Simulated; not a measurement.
# MgS, PBEsol: a self-consistent calculation at fixed positions

Program: an electronic-structure code (development build), plane waves with its own PAW datasets. The cell is a known structure type with other elements put in, at an estimated volume. It was generated, and needn't be a real material.

## Input

Lengths are in Å, energies in eV and positions fractional. Keys for the starting density, mixing and convergence are left out.

```yaml
crystal:
  lattice:
    - [0.0, 2.595863, 2.595863]
    - [2.595863, 0.0, 2.595863]
    - [2.595863, 2.595863, 0.0]
  atoms:
    - { symbol: Mg, position: [0.0, 0.0, 0.0] }
    - { symbol: S, position: [0.5, 0.5, 0.5] }
kpoints:
  mp_grid: { grid: [6, 6, 6], shift: [0.0, 0.0, 0.0] }
magnetization:
  spin_polarized: false
scf:
  occupations: { method: fermi_dirac }
  lower_state_search: "off"
hamiltonian:
  pseudopotentials: { kind: paw }
  xc: pbesol
basis:
  ecutwfc: 420
```

## Result

- Free energy: -2799.9144 eV per cell, -1399.9572 eV per atom (its zero depends on the PAW datasets)
- Energy extrapolated to zero smearing: -2799.9144 eV per cell
- Valence electrons: 16
- k-points at the start of the run: 16
- Spin: not polarised

Electrons near each atom are the smooth valence density's integral over a sphere (radii in Å: Mg 1.40, S 1.32). The spheres may overlap, only waves up to 11 Å⁻¹ are summed, and the values aren't ionic charges.

| Atom | Electrons |
|---|---|
| Mg 1 | 8.98 |
| S 2 | 5.46 |

Long-wave Fourier components of the smooth valence density, as its integral over the cell times exp(-iG·r), in electrons:

| h k l | d, Å | Re | Im |
|---|---|---|---|
| 0 0 1 | 2.997 | 4.37 | 0.00 |
| 0 1 0 | 2.997 | 4.37 | 0.00 |
| 1 0 0 | 2.997 | 4.37 | 0.00 |
| 1 1 1 | 2.997 | 4.37 | 0.00 |
| 0 1 1 | 2.596 | 8.58 | 0.00 |
| 1 0 1 | 2.596 | 8.58 | 0.00 |
| 1 1 0 | 2.596 | 8.58 | 0.00 |
| 0 1 -1 | 1.836 | 5.90 | 0.00 |
| 1 0 -1 | 1.836 | 5.90 | 0.00 |
| 1 1 2 | 1.836 | 5.90 | 0.00 |
| 1 2 1 | 1.836 | 5.90 | 0.00 |
| 1 -1 0 | 1.836 | 5.90 | 0.00 |
| 2 1 1 | 1.836 | 5.90 | 0.00 |
| 0 1 2 | 1.565 | 4.76 | 0.00 |

This state isn't known to be the ground state.
